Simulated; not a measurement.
# Tl4Pd2Sr2, r2SCAN: a self-consistent calculation at fixed positions

Program: an electronic-structure code (development build), plane waves with its own PAW datasets. The cell matches entry 4313943 of the Crystallography Open Database, at 1.004 times its volume per atom.

## Input

Lengths are in Å, energies in eV and positions fractional. Keys for the starting density, mixing and convergence are left out.

```yaml
crystal:
  lattice:
    - [4.501382, 0.0, 0.0]
    - [2.250691, -5.510589, 0.0]
    - [0.0, 0.0, -8.157754]
  atoms:
    - { symbol: Tl, position: [0.14675, 0.7065, 0.44842] }
    - { symbol: Tl, position: [0.85325, 0.2935, 0.94842] }
    - { symbol: Tl, position: [0.85325, 0.2935, 0.55158] }
    - { symbol: Tl, position: [0.14675, 0.7065, 0.05158] }
    - { symbol: Pd, position: [0.28169, 0.43662, 0.75] }
    - { symbol: Pd, position: [0.71831, 0.56338, 0.25] }
    - { symbol: Sr, position: [0.43484, 0.13032, 0.25] }
    - { symbol: Sr, position: [0.56516, 0.86968, 0.75] }
kpoints:
  mp_grid: { grid: [4, 3, 3], shift: [0.5, 0.5, 0.0] }
magnetization:
  spin_polarized: false
scf:
  occupations: { method: gaussian, width: 0.2462 }
  lower_state_search: "off"
hamiltonian:
  pseudopotentials: { kind: paw }
  xc: r2scan
basis:
  ecutwfc: 500
```

## Result

- Free energy: -66919.9582 eV per cell, -8364.9948 eV per atom (its zero depends on the PAW datasets)
- Energy extrapolated to zero smearing: -66919.8890 eV per cell
- Valence electrons: 108
- k-points at the start of the run: 12
- Spin: not polarised

Electrons near each atom are the smooth valence density's integral over a sphere (radii in Å: Tl 1.40, Pd 1.40, Sr 1.40). The spheres may overlap, only waves up to 11 Å⁻¹ are summed, and the values aren't ionic charges.

| Atom | Electrons |
|---|---|
| Tl 1 | 11.38 |
| Tl 2 | 11.38 |
| Tl 3 | 11.38 |
| Tl 4 | 11.38 |
| Pd 5 | 17.32 |
| Pd 6 | 17.32 |
| Sr 7 | 8.03 |
| Sr 8 | 8.03 |

Long-wave Fourier components of the smooth valence density, as its integral over the cell times exp(-iG·r), in electrons:

| h k l | d, Å | Re | Im |
|---|---|---|---|
| 0 1 0 | 5.511 | -30.2 | 0.00 |
| 0 1 1 | 4.566 | 13.6 | 0.00 |
| 0 1 -1 | 4.566 | -13.6 | 0.00 |
| 1 0 0 | 4.167 | 5.02 | 0.00 |
| 1 1 0 | 4.167 | 5.03 | 0.00 |
| 0 0 2 | 4.079 | -11.9 | 0.00 |
| 1 0 1 | 3.711 | 13.4 | 0.00 |
| 1 0 -1 | 3.711 | -13.4 | 0.00 |
| 1 1 1 | 3.711 | -13.4 | 0.00 |
| 1 1 -1 | 3.711 | 13.4 | 0.00 |
| 0 1 2 | 3.279 | 9.66 | 0.00 |
| 0 1 -2 | 3.279 | 9.66 | 0.00 |
| 1 0 2 | 2.915 | 25.7 | 0.00 |
| 1 0 -2 | 2.915 | 25.7 | 0.00 |

This state isn't known to be the ground state.
